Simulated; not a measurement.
# Al6KBeCs2, a composed functional: a self-consistent calculation at fixed positions

Program: an electronic-structure code (development build), plane waves with its own PAW datasets. The cell is a crystal's, with a point defect. It was generated, and needn't be a real material.

## Input

Lengths are in Å, energies in eV and positions fractional. Keys for the starting density, mixing and convergence are left out.

```yaml
crystal:
  lattice:
    - [0.088652, 4.87071, 4.677293]
    - [4.887612, 0.038938, 4.727007]
    - [4.918635, 4.951447, 0.007914]
  atoms:
    - { symbol: Al, position: [0.00232, 0.002811, 0.998497] }
    - { symbol: K, position: [0.500809, 0.496399, 0.501982] }
    - { symbol: Al, position: [0.775246, 0.227833, 0.234056] }
    - { symbol: Al, position: [0.230691, 0.76716, 0.225692] }
    - { symbol: Be, position: [0.239231, 0.770536, 0.762864] }
    - { symbol: Al, position: [0.764167, 0.237255, 0.771321] }
    - { symbol: Al, position: [0.23682, 0.239405, 0.755678] }
    - { symbol: Al, position: [0.756583, 0.770302, 0.241622] }
    - { symbol: Cs, position: [0.246135, 0.244416, 0.255958] }
    - { symbol: Cs, position: [0.7436, 0.753655, 0.753303] }
kpoints:
  mp_grid: { grid: [2, 2, 2], shift: [0, 0, 0] }
magnetization:
  spin_polarized: false
scf:
  occupations: { method: gaussian, width: 0.1189 }
hamiltonian:
  pseudopotentials: { kind: paw }
  xc:
    exchange: pbe
    correlation: pbe
    exx: { coeff: 0.301, omega: 0.186 }
basis:
  ecutwfc: 420
```

## Result

The hybrid ran on the mesh above. Its free energy and density were then corrected to a 4×3×3 mesh, by adding the change that a PBE run showed between the two meshes.

- Free energy: -16195.8115 eV per cell, -1619.5812 eV per atom (its zero depends on the PAW datasets)
- Valence electrons: 47
- k-points at the start of the run: 8
- Spin: not polarised

Electrons near each atom are the smooth valence density's integral over a sphere (radii in Å: Al 1.40, K 1.40, Be 1.31, Cs 1.40). The spheres may overlap, only waves up to 11 Å⁻¹ are summed, and the values aren't ionic charges.

| Atom | Electrons |
|---|---|
| Al 1 | 3.09 |
| K 2 | 8.38 |
| Al 3 | 2.10 |
| Al 4 | 2.08 |
| Be 5 | 1.46 |
| Al 6 | 2.06 |
| Al 7 | 2.10 |
| Al 8 | 2.07 |
| Cs 9 | 6.79 |
| Cs 10 | 6.78 |

Long-wave Fourier components of the smooth valence density, as its integral over the cell times exp(-iG·r), in electrons:

| h k l | d, Å | Re | Im |
|---|---|---|---|
| 1 1 1 | 5.609 | -4.10 | -0.63 |
| 0 0 1 | 5.596 | -4.42 | -0.44 |
| 0 1 0 | 5.553 | -3.79 | -0.75 |
| 1 0 0 | 5.475 | -4.40 | 0.53 |
| 1 0 1 | 4.890 | 0.12 | -0.27 |
| 0 1 1 | 4.857 | 0.93 | 0.11 |
| 1 1 0 | 4.698 | 0.04 | -0.44 |
| 1 1 2 | 3.490 | 12.8 | -0.27 |
| 1 -1 0 | 3.405 | 12.5 | 0.22 |
| 0 1 -1 | 3.403 | 12.4 | 0.50 |
| 1 2 1 | 3.398 | 12.6 | 0.28 |
| 2 1 1 | 3.373 | 12.4 | 0.04 |
| 1 0 -1 | 3.356 | 12.4 | 0.57 |
| 1 0 2 | 2.960 | -4.54 | 0.06 |

This state isn't known to be the ground state.
